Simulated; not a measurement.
# Tl4Zn2Cl8, a composed functional: a self-consistent calculation at fixed positions

Program: an electronic-structure code (development build), plane waves with its own PAW datasets. The cell is a known structure type with other elements put in, then strained and with its atoms displaced. It was generated, and needn't be a real material.

## Input

Lengths are in Å, energies in eV and positions fractional. Keys for the starting density, mixing and convergence are left out.

```yaml
crystal:
  lattice:
    - [6.948107, 0.015512, -0.004804]
    - [0.016139, 7.191947, 0.005169]
    - [2.598382, 0.01156, 7.991642]
  atoms:
    - { symbol: Tl, position: [0.239829, 0.520627, 0.43427] }
    - { symbol: Tl, position: [0.726644, 0.077359, 0.574188] }
    - { symbol: Zn, position: [0.77691, 0.419401, 0.804926] }
    - { symbol: Zn, position: [0.234473, 0.989724, 0.210611] }
    - { symbol: Cl, position: [0.008973, 0.260792, 0.245992] }
    - { symbol: Cl, position: [0.990202, 0.728621, 0.743364] }
    - { symbol: Cl, position: [0.019906, 0.219038, 0.667455] }
    - { symbol: Cl, position: [0.972006, 0.754913, 0.282744] }
    - { symbol: Tl, position: [0.233473, 0.491681, 0.975785] }
    - { symbol: Tl, position: [0.763751, 0.033916, 0.034387] }
    - { symbol: Cl, position: [0.572057, 0.445825, 0.5998] }
    - { symbol: Cl, position: [0.422905, 0.961173, 0.39991] }
    - { symbol: Cl, position: [0.585409, 0.462224, 0.082312] }
    - { symbol: Cl, position: [0.386512, 0.959163, 0.932332] }
kpoints:
  mp_grid: { grid: [3, 3, 3], shift: [0.0, 0.0, 0.0] }
magnetization:
  spin_polarized: false
scf:
  occupations: { method: fermi_dirac }
  lower_state_search: "off"
hamiltonian:
  pseudopotentials: { kind: paw }
  xc: { exchange: { rpw86: 0.83, b88: 0.17 }, correlation: lyp }
basis:
  ecutwfc: 420
```

## Result

- Free energy: -61480.2666 eV per cell, -4391.4476 eV per atom (its zero depends on the PAW datasets)
- Energy extrapolated to zero smearing: -61480.2666 eV per cell
- Valence electrons: 132
- k-points at the start of the run: 14
- Spin: not polarised

Electrons near each atom are the smooth valence density's integral over a sphere (radii in Å: Tl 1.40, Zn 1.40, Cl 1.28). The spheres may overlap, only waves up to 11 Å⁻¹ are summed, and the values aren't ionic charges.

| Atom | Electrons |
|---|---|
| Tl 1 | 11.14 |
| Tl 2 | 11.22 |
| Zn 3 | 11.14 |
| Zn 4 | 11.21 |
| Cl 5 | 6.22 |
| Cl 6 | 6.15 |
| Cl 7 | 6.26 |
| Cl 8 | 6.18 |
| Tl 9 | 11.14 |
| Tl 10 | 11.11 |
| Cl 11 | 6.17 |
| Cl 12 | 6.18 |
| Cl 13 | 6.20 |
| Cl 14 | 6.21 |

Long-wave Fourier components of the smooth valence density, as its integral over the cell times exp(-iG·r), in electrons:

| h k l | d, Å | Re | Im |
|---|---|---|---|
| 0 0 1 | 7.993 | 4.64 | -1.71 |
| 0 1 0 | 7.192 | 0.20 | -11.6 |
| 1 0 0 | 6.609 | 7.58 | -0.90 |
| 1 0 1 | 6.101 | -24.8 | 0.09 |
| 0 1 1 | 5.350 | 7.25 | -14.4 |
| 0 1 -1 | 5.343 | -7.49 | 15.7 |
| 1 1 0 | 4.876 | 11.5 | 8.41 |
| 1 -1 0 | 4.857 | -15.5 | 7.52 |
| 1 1 1 | 4.663 | -1.93 | -0.68 |
| 1 -1 1 | 4.642 | 2.44 | -10.5 |
| 1 0 -1 | 4.462 | 22.0 | 0.69 |
| 1 0 2 | 4.012 | -7.26 | -1.35 |
| 0 0 2 | 3.997 | 4.03 | -3.44 |
| 1 1 -1 | 3.795 | 1.74 | -8.48 |

This state isn't known to be the ground state.
